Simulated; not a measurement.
# CuTb3, PBE: a self-consistent calculation at fixed positions

Program: an electronic-structure code (development build), plane waves with its own PAW datasets. The cell is a known structure type with other elements put in, at an estimated volume. It was generated, and needn't be a real material.

## Input

Lengths are in Å, energies in eV and positions fractional. Keys for the starting density, mixing and convergence are left out.

```yaml
crystal:
  lattice:
    - [4.48516884, 0.0, 0.0]
    - [0.0, 4.48516884, 0.0]
    - [0.0, 0.0, 4.54337844]
  atoms:
    - { symbol: Cu, position: [0.0, 0.0, 0.0], spin: 1, spin_axis: [0.0, 0.0, 1.0] }
    - { symbol: Tb, position: [0.0, 0.5, 0.5], spin: -6, spin_axis: [0.0, 0.0, 1.0] }
    - { symbol: Tb, position: [0.5, 0.0, 0.5], spin: 6, spin_axis: [0.0, 0.0, 1.0] }
    - { symbol: Tb, position: [0.5, 0.5, 0.0], spin: -6, spin_axis: [0.0, 0.0, 1.0] }
kpoints:
  mp_grid: { grid: [4, 4, 4], shift: [0.0, 0.0, 0.0] }
magnetization:
  noncollinear: true
  spin_orbit: false
scf:
  occupations: { method: fermi_dirac }
hamiltonian:
  pseudopotentials: { kind: paw }
  xc: pbe
basis:
  ecutwfc: 420
```

## Result

- Free energy: -36455.8944 eV per cell, -9113.9736 eV per atom (its zero depends on the PAW datasets)
- Energy extrapolated to zero smearing: -36455.6100 eV per cell
- Valence electrons: 76
- k-points at the start of the run: 27
- Spin: spinor wavefunctions
- Total spin moment of the cell: about (0.0, 0.0, -18.2) μB

Electrons near each atom are the smooth valence density's integral over a sphere (radii in Å: Cu 1.40, Tb 1.40). The spheres may overlap, only waves up to 11 Å⁻¹ are summed, and the values aren't ionic charges. The spin moments are the program's own, under a smooth weight round each atom that overlaps its neighbours', so an atom can show some of a neighbour's spin and they needn't add up to the total.

| Atom | Electrons | Spin moment (x, y, z), μB |
|---|---|---|
| Cu 1 | 18.43 | 0.00, 0.00, -0.03 |
| Tb 2 | 16.99 | 0.00, 0.00, -5.71 |
| Tb 3 | 17.00 | 0.00, 0.00, -5.70 |
| Tb 4 | 16.99 | 0.00, 0.00, -5.70 |

Long-wave Fourier components of the smooth valence density, as its integral over the cell times exp(-iG·r), in electrons:

| h k l | d, Å | Re | Im |
|---|---|---|---|
| 0 0 1 | 4.543 | 1.97 | 0.00 |
| 0 1 0 | 4.485 | 2.00 | 0.00 |
| 1 0 0 | 4.485 | 2.00 | 0.00 |
| 0 1 1 | 3.192 | 2.97 | 0.00 |
| 0 1 -1 | 3.192 | 2.97 | 0.00 |
| 1 0 1 | 3.192 | 2.97 | 0.00 |
| 1 0 -1 | 3.192 | 2.97 | 0.00 |
| 1 1 0 | 3.171 | 2.99 | 0.00 |
| 1 -1 0 | 3.171 | 2.99 | 0.00 |
| 1 1 1 | 2.601 | 44.0 | 0.00 |
| 1 1 -1 | 2.601 | 44.0 | 0.00 |
| 1 -1 1 | 2.601 | 44.0 | 0.00 |
| 1 -1 -1 | 2.601 | 44.0 | 0.00 |
| 0 0 2 | 2.272 | 39.1 | 0.00 |

A later search on this cell and these settings reached a state 22 meV per atom lower, so the state above isn't the ground state. An open f shell has many self-consistent states, and a run often ends in a higher one.
